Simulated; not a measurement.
# Y6Se8, r2SCAN: a self-consistent calculation at fixed positions

Program: an electronic-structure code (development build), plane waves with its own PAW datasets. The cell is a known structure type with other elements put in, then strained and with its atoms displaced. It was generated, and needn't be a real material.

## Input

Lengths are in Å, energies in eV and positions fractional. Keys for the starting density, mixing and convergence are left out.

```yaml
crystal:
  lattice:
    - [-4.642753, 4.674854, 4.669872]
    - [4.636124, -4.671581, 4.65997]
    - [4.640967, 4.669795, -4.666599]
  atoms:
    - { symbol: "Y", position: [0.246186, 0.619803, 0.358373] }
    - { symbol: "Y", position: [0.492712, 0.298475, 0.672321] }
    - { symbol: "Y", position: [0.739399, 0.897046, 0.130746] }
    - { symbol: "Y", position: [0.187503, 0.764421, 0.919615] }
    - { symbol: "Y", position: [0.623197, 0.365823, 0.19862] }
    - { symbol: "Y", position: [0.84995, 0.148719, 0.767345] }
    - { symbol: Se, position: [0.189581, 0.214084, 0.20027] }
    - { symbol: Se, position: [0.861946, 0.538001, 0.026907] }
    - { symbol: Se, position: [0.573056, 0.072535, 0.365743] }
    - { symbol: Se, position: [0.033205, 0.840036, 0.49473] }
    - { symbol: Se, position: [0.342225, 0.515463, 0.014735] }
    - { symbol: Se, position: [0.629148, 0.686248, 0.64814] }
    - { symbol: Se, position: [0.001262, 0.335553, 0.507072] }
    - { symbol: Se, position: [0.444953, 0.992442, 0.786965] }
kpoints:
  mp_grid: { grid: [3, 3, 3], shift: [0.5, 0.0, 0.0] }
magnetization:
  spin_polarized: false
scf:
  occupations: { method: fermi_dirac, width: 0.0121 }
  lower_state_search: "off"
hamiltonian:
  pseudopotentials: { kind: paw }
  xc: r2scan
basis:
  ecutwfc: 500
```

## Result

- Free energy: -67005.7672 eV per cell, -4786.1262 eV per atom (its zero depends on the PAW datasets)
- Energy extrapolated to zero smearing: -67005.7651 eV per cell
- Valence electrons: 194
- k-points at the start of the run: 14
- Spin: not polarised

Electrons near each atom are the smooth valence density's integral over a sphere (radii in Å: Y 1.40, Se 1.40). The spheres may overlap, only waves up to 11 Å⁻¹ are summed, and the values aren't ionic charges.

| Atom | Electrons |
|---|---|
| Y 1 | 8.67 |
| Y 2 | 8.73 |
| Y 3 | 8.61 |
| Y 4 | 8.63 |
| Y 5 | 8.63 |
| Y 6 | 8.67 |
| Se 7 | 15.00 |
| Se 8 | 15.16 |
| Se 9 | 15.11 |
| Se 10 | 14.96 |
| Se 11 | 15.07 |
| Se 12 | 15.03 |
| Se 13 | 14.97 |
| Se 14 | 15.09 |

Long-wave Fourier components of the smooth valence density, as its integral over the cell times exp(-iG·r), in electrons:

| h k l | d, Å | Re | Im |
|---|---|---|---|
| 1 0 0 | 6.605 | -8.18 | -0.91 |
| 0 1 -1 | 6.600 | -4.74 | -2.93 |
| 1 -1 0 | 6.585 | -11.8 | 2.88 |
| 1 0 -1 | 6.583 | -0.72 | 5.65 |
| 0 0 1 | 6.582 | -3.16 | -3.38 |
| 0 1 0 | 6.574 | -5.02 | -3.94 |
| 1 -1 1 | 4.672 | 6.31 | -9.42 |
| 1 1 -1 | 4.665 | -17.8 | -5.81 |
| 1 -1 -1 | 4.638 | 0.90 | 4.41 |
| 2 -1 0 | 3.812 | 13.1 | -2.98 |
| 2 0 -1 | 3.809 | -22.0 | 12.2 |
| 0 1 -2 | 3.809 | -30.8 | 2.32 |
| 1 0 1 | 3.809 | -16.5 | -17.8 |
| 1 -2 1 | 3.808 | 31.7 | 19.7 |

This state isn't known to be the ground state.
